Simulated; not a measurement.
# Pr2F4, r2SCAN: a self-consistent calculation at fixed positions

Program: an electronic-structure code (development build), plane waves with its own PAW datasets. The cell is a known structure type with other elements put in, then strained and with its atoms displaced. It was generated, and needn't be a real material.

## Input

Lengths are in Å, energies in eV and positions fractional. Keys for the starting density, mixing and convergence are left out.

```yaml
crystal:
  lattice:
    - [-0.006768, 3.664375, 3.616846]
    - [3.712103, -0.043479, 3.653558]
    - [3.745131, 3.734115, -0.076508]
  atoms:
    - { symbol: Pr, position: [0.971499, 0.044436, 0.969838] }
    - { symbol: Pr, position: [0.238121, 0.261553, 0.264828] }
    - { symbol: F, position: [0.581984, 0.659224, 0.632078] }
    - { symbol: F, position: [0.184396, 0.568679, 0.63275] }
    - { symbol: F, position: [0.60979, 0.626937, 0.130093] }
    - { symbol: F, position: [0.652968, 0.129536, 0.596792] }
kpoints:
  mp_grid: { grid: [4, 4, 4], shift: [0.5, 0.5, 0.0] }
magnetization:
  spin_polarized: false
scf:
  occupations: { method: fermi_dirac, width: 0.1274 }
  lower_state_search: standard
hamiltonian:
  pseudopotentials: { kind: paw }
  xc: r2scan
basis:
  ecutwfc: 500
```

## Result

- Free energy: -17136.4644 eV per cell, -2856.0774 eV per atom (its zero depends on the PAW datasets)
- Energy extrapolated to zero smearing: -17136.0948 eV per cell
- Valence electrons: 54
- k-points at the start of the run: 32
- Spin: not polarised

Electrons near each atom are the smooth valence density's integral over a sphere (radii in Å: Pr 1.40, F 0.96). The spheres may overlap, only waves up to 11 Å⁻¹ are summed, and the values aren't ionic charges.

| Atom | Electrons |
|---|---|
| Pr 1 | 10.38 |
| Pr 2 | 10.38 |
| F 3 | 6.64 |
| F 4 | 6.65 |
| F 5 | 6.65 |
| F 6 | 6.65 |

Long-wave Fourier components of the smooth valence density, as its integral over the cell times exp(-iG·r), in electrons:

| h k l | d, Å | Re | Im |
|---|---|---|---|
| 0 0 1 | 4.351 | -2.20 | 1.87 |
| 0 1 0 | 4.300 | -2.05 | -2.45 |
| 1 0 0 | 4.243 | -2.96 | 0.02 |
| 1 1 1 | 4.232 | -0.41 | 0.02 |
| 0 1 1 | 3.732 | -0.34 | 0.95 |
| 1 0 1 | 3.720 | 2.95 | 2.43 |
| 1 1 0 | 3.672 | 2.11 | -0.85 |
| 0 1 -1 | 2.654 | 8.67 | 0.07 |
| 1 1 2 | 2.643 | 9.14 | 0.68 |
| 1 0 -1 | 2.631 | 8.99 | 1.46 |
| 1 -1 0 | 2.626 | 9.62 | 9.84 |
| 1 2 1 | 2.604 | 9.12 | 1.36 |
| 2 1 1 | 2.574 | 9.42 | 1.53 |
| 1 0 2 | 2.267 | 7.28 | 14.6 |

This state isn't known to be the ground state.
